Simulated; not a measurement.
# IrRb2Cl6, r2SCAN: a self-consistent calculation at fixed positions

Program: an electronic-structure code (development build), plane waves with its own PAW datasets. The cell is a known structure type with other elements put in, at an estimated volume. It was generated, and needn't be a real material.

## Input

Lengths are in Å, energies in eV and positions fractional. Keys for the starting density, mixing and convergence are left out.

```yaml
crystal:
  lattice:
    - [3.436708, 5.952553, 0.0]
    - [-3.436708, 5.952553, 0.0]
    - [0.0, 0.0, 5.517679]
  atoms:
    - { symbol: Ir, position: [0.0, 0.0, 0.5] }
    - { symbol: Rb, position: [0.6667, 0.6666, 0.20338] }
    - { symbol: Rb, position: [0.3333, 0.3334, 0.79662] }
    - { symbol: Cl, position: [0.15652, 0.15648, 0.2798] }
    - { symbol: Cl, position: [0.687, 0.15652, 0.2798] }
    - { symbol: Cl, position: [0.15648, 0.687, 0.2798] }
    - { symbol: Cl, position: [0.313, 0.84352, 0.7202] }
    - { symbol: Cl, position: [0.84352, 0.84348, 0.7202] }
    - { symbol: Cl, position: [0.84348, 0.313, 0.7202] }
kpoints:
  mp_grid: { grid: [3, 3, 3], shift: [0.0, 0.0, 0.0] }
magnetization:
  spin_polarized: false
scf:
  occupations: { method: fermi_dirac }
  lower_state_search: "off"
hamiltonian:
  pseudopotentials: { kind: paw }
  xc: r2scan
basis:
  ecutwfc: 500
```

## Result

- Free energy: -25017.9068 eV per cell, -2779.7674 eV per atom (its zero depends on the PAW datasets)
- Energy extrapolated to zero smearing: -25017.8085 eV per cell
- Valence electrons: 77
- k-points at the start of the run: 10
- Spin: not polarised

Electrons near each atom are the smooth valence density's integral over a sphere (radii in Å: Ir 1.40, Rb 1.40, Cl 1.28). The spheres may overlap, only waves up to 11 Å⁻¹ are summed, and the values aren't ionic charges.

| Atom | Electrons |
|---|---|
| Ir 1 | 16.59 |
| Rb 2 | 7.45 |
| Rb 3 | 7.45 |
| Cl 4 | 6.35 |
| Cl 5 | 6.35 |
| Cl 6 | 6.35 |
| Cl 7 | 6.35 |
| Cl 8 | 6.35 |
| Cl 9 | 6.35 |

Long-wave Fourier components of the smooth valence density, as its integral over the cell times exp(-iG·r), in electrons:

| h k l | d, Å | Re | Im |
|---|---|---|---|
| 1 0 0 | 5.953 | 16.0 | 0.00 |
| 1 1 0 | 5.953 | 16.0 | 0.00 |
| 0 1 0 | 5.953 | 16.0 | 0.00 |
| 0 0 1 | 5.518 | -16.6 | 0.00 |
| 1 0 1 | 4.047 | -12.7 | 0.00 |
| 1 0 -1 | 4.047 | -17.4 | 0.00 |
| 1 1 1 | 4.047 | -17.4 | 0.00 |
| 1 1 -1 | 4.047 | -12.7 | 0.00 |
| 0 1 1 | 4.047 | -12.7 | 0.00 |
| 0 1 -1 | 4.047 | -17.4 | 0.00 |
| 2 1 0 | 3.437 | 12.6 | 0.00 |
| 1 2 0 | 3.437 | 12.6 | 0.00 |
| 1 -1 0 | 3.437 | 12.6 | 0.00 |
| 2 0 0 | 2.976 | -4.57 | 0.00 |

This state isn't known to be the ground state.
